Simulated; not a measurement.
# F11Na2Mn2Cs4, PBE: a self-consistent calculation at fixed positions

Program: an electronic-structure code (development build), plane waves with its own PAW datasets. The cell is a crystal's, with a point defect. It was generated, and needn't be a real material.

## Input

Lengths are in Å, energies in eV and positions fractional. Keys for the starting density, mixing and convergence are left out.

```yaml
crystal:
  lattice:
    - [-4.446822, 0.09122, 4.508879]
    - [4.452166, -0.030926, 4.514224]
    - [-0.122146, 9.336888, 0.060294]
  atoms:
    - { symbol: F, position: [0.283303, 0.735239, 0.499828] }
    - { symbol: F, position: [0.792974, 0.21827, 0.969128] }
    - { symbol: F, position: [0.994914, 0.032301, 0.218626] }
    - { symbol: F, position: [0.482854, 0.50183, 0.69517] }
    - { symbol: F, position: [0.22053, 0.794889, 0.004093] }
    - { symbol: F, position: [0.755877, 0.276166, 0.485699] }
    - { symbol: F, position: [0.997121, 0.005256, 0.786129] }
    - { symbol: F, position: [0.47376, 0.490952, 0.278654] }
    - { symbol: F, position: [0.71937, 0.749674, 0.498429] }
    - { symbol: F, position: [0.304216, 0.281982, 0.50944] }
    - { symbol: F, position: [0.768667, 0.772633, 0.015096] }
    - { symbol: Na, position: [0.976211, 0.000623, 0.518104] }
    - { symbol: Na, position: [0.529216, 0.509637, 0.012482] }
    - { symbol: Mn, position: [0.990714, 0.011698, 0.008761], spin: 4.5 }
    - { symbol: Mn, position: [0.500686, 0.495532, 0.518988], spin: 4.5 }
    - { symbol: Cs, position: [0.954139, 0.507476, 0.264983] }
    - { symbol: Cs, position: [0.507078, 0.992621, 0.761163] }
    - { symbol: Cs, position: [0.004287, 0.470365, 0.744285] }
    - { symbol: Cs, position: [0.494854, 0.000651, 0.237496] }
kpoints:
  mp_grid: { grid: [3, 3, 2], shift: [0.0, 0.0, 0.0] }
magnetization:
  spin_polarized: true
scf:
  occupations: { method: cold, width: 0.0215 }
hamiltonian:
  pseudopotentials: { kind: paw }
  xc: pbe
total_charge: -2
basis:
  ecutwfc: 420
```

## Result

- Free energy: -42349.8472 eV per cell, -2228.9393 eV per atom (its zero depends on the PAW datasets)
- Energy extrapolated to zero smearing: -42349.8472 eV per cell
- Valence electrons: 163
- k-points at the start of the run: 10
- Spin: collinear
- Total spin moment of the cell: about 9.0 μB

Electrons near each atom are the smooth valence density's integral over a sphere (radii in Å: F 0.96, Na 1.40, Mn 1.40, Cs 1.40). The spheres may overlap, only waves up to 11 Å⁻¹ are summed, and the values aren't ionic charges. The spin moments are the program's own, from other spheres that don't overlap.

| Atom | Electrons | Spin moment, μB |
|---|---|---|
| F 1 | 6.71 | 0.05 |
| F 2 | 6.76 | 0.05 |
| F 3 | 6.72 | 0.05 |
| F 4 | 6.87 | 0.08 |
| F 5 | 6.71 | 0.03 |
| F 6 | 6.71 | 0.04 |
| F 7 | 6.71 | 0.04 |
| F 8 | 6.68 | 0.01 |
| F 9 | 6.71 | 0.03 |
| F 10 | 6.75 | 0.07 |
| F 11 | 6.72 | 0.04 |
| Na 12 | 8.29 | 0.01 |
| Na 13 | 8.27 | -0.01 |
| Mn 14 | 14.82 | 3.63 |
| Mn 15 | 15.63 | 3.41 |
| Cs 16 | 6.74 | -0.01 |
| Cs 17 | 6.73 | -0.01 |
| Cs 18 | 6.73 | -0.01 |
| Cs 19 | 6.73 | -0.01 |

Long-wave Fourier components of the smooth valence density, as its integral over the cell times exp(-iG·r), in electrons:

| h k l | d, Å | Re | Im |
|---|---|---|---|
| 0 0 1 | 9.334 | -7.39 | 1.04 |
| 0 1 0 | 6.340 | 1.06 | 3.21 |
| 1 0 0 | 6.330 | -0.99 | 10.6 |
| 1 0 1 | 5.309 | 24.6 | 6.88 |
| 0 1 -1 | 5.268 | 23.5 | 5.83 |
| 0 1 1 | 5.220 | 26.4 | 5.70 |
| 1 0 -1 | 5.171 | 21.7 | 7.09 |
| 0 0 2 | 4.667 | 39.8 | -6.70 |
| 1 1 0 | 4.511 | 51.2 | -1.44 |
| 1 -1 0 | 4.448 | 39.5 | 5.99 |
| 1 1 1 | 4.083 | 3.52 | -1.73 |
| 1 -1 1 | 4.058 | -8.23 | -1.21 |
| 1 1 -1 | 4.041 | 5.63 | -4.93 |
| 1 -1 -1 | 3.974 | -2.81 | -1.25 |

This state isn't known to be the ground state.
